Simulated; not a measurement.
# Ti3MnN, PBE +U with spin-orbit coupling: a self-consistent calculation at fixed positions

Program: an electronic-structure code (development build), plane waves with its own PAW datasets. The cell is a known structure type with other elements put in, at an estimated volume. It was generated, and needn't be a real material.

## Input

Lengths are in Å, energies in eV and positions fractional. Keys for the starting density, mixing and convergence are left out.

```yaml
crystal:
  lattice:
    - [3.999935, 0.0, 0.0]
    - [0.0, 3.999935, 0.0]
    - [0.0, 0.0, 3.999935]
  atoms:
    - { symbol: Ti, position: [0.0, 0.5, 0.5], spin: 1, spin_axis: [-0.69058, 0.59671, -0.40871] }
    - { symbol: Ti, position: [0.5, 0.0, 0.5], spin: 1, spin_axis: [-0.69058, 0.59671, -0.40871] }
    - { symbol: Ti, position: [0.5, 0.5, 0.0], spin: 1, spin_axis: [-0.69058, 0.59671, -0.40871] }
    - { symbol: Mn, position: [0.0, 0.0, 0.0], spin: 4.5, spin_axis: [-0.69058, 0.59671, -0.40871] }
    - { symbol: "N", position: [0.5, 0.5, 0.5] }
kpoints:
  mp_grid: { grid: [5, 5, 5], shift: [0.0, 0.0, 0.0] }
magnetization:
  noncollinear: true
  spin_orbit: true
scf:
  occupations: { method: fermi_dirac, width: 0.0972 }
hamiltonian:
  pseudopotentials: { kind: paw_fr }
  xc: pbe
  hubbard:
    projectors: all-electron-ortho-atomic
    sites: [{ species: Ti, l: d, u_eff: 4.5 }]
basis:
  ecutwfc: 420
```

## Result

- Free energy: -11772.7210 eV per cell, -2354.5442 eV per atom (its zero depends on the PAW datasets)
- Energy extrapolated to zero smearing: -11772.6938 eV per cell
- Valence electrons: 56
- k-points at the start of the run: 63
- Spin: spinor wavefunctions
- Total spin moment of the cell: about (0.5, -0.7, -0.5) μB

Electrons near each atom are the smooth valence density's integral over a sphere (radii in Å: Ti 1.40, Mn 1.40, N 1.02). The spheres may overlap, only waves up to 11 Å⁻¹ are summed, and the values aren't ionic charges. The spin moments are the program's own, under a smooth weight round each atom that overlaps its neighbours', so an atom can show some of a neighbour's spin and they needn't add up to the total.

| Atom | Electrons | Spin moment (x, y, z), μB |
|---|---|---|
| Ti 1 | 11.46 | -0.14, -0.03, 0.89 |
| Ti 2 | 11.46 | -0.87, 0.18, -0.16 |
| Ti 3 | 11.46 | 0.20, 0.88, 0.03 |
| Mn 4 | 14.54 | 1.44, -1.82, -1.36 |
| N 5 | 5.34 | -0.06, 0.07, 0.05 |

Eigenvalues of the Hubbard occupation matrices (spin and orbital together):

- Ti 1 3d: 0.09 0.09 0.09 0.14 0.19 0.29 0.36 0.40 0.41 0.80
- Ti 2 3d: 0.09 0.09 0.09 0.14 0.19 0.29 0.36 0.40 0.41 0.80
- Ti 3 3d: 0.09 0.09 0.09 0.14 0.19 0.29 0.36 0.40 0.41 0.80

Long-wave Fourier components of the smooth valence density, as its integral over the cell times exp(-iG·r), in electrons:

| h k l | d, Å | Re | Im |
|---|---|---|---|
| 0 0 1 | 4.000 | -0.77 | 0.00 |
| 0 1 0 | 4.000 | -0.77 | 0.00 |
| 1 0 0 | 4.000 | -0.77 | 0.00 |
| 0 1 1 | 2.828 | 6.35 | 0.00 |
| 0 1 -1 | 2.828 | 6.35 | 0.00 |
| 1 0 1 | 2.828 | 6.35 | 0.00 |
| 1 0 -1 | 2.828 | 6.35 | 0.00 |
| 1 1 0 | 2.828 | 6.35 | 0.00 |
| 1 -1 0 | 2.828 | 6.35 | 0.00 |
| 1 1 1 | 2.309 | 23.0 | 0.00 |
| 1 1 -1 | 2.309 | 23.0 | 0.00 |
| 1 -1 1 | 2.309 | 23.0 | 0.00 |
| 1 -1 -1 | 2.309 | 23.0 | 0.00 |
| 0 0 2 | 2.000 | 24.1 | 0.00 |

This state isn't known to be the ground state.
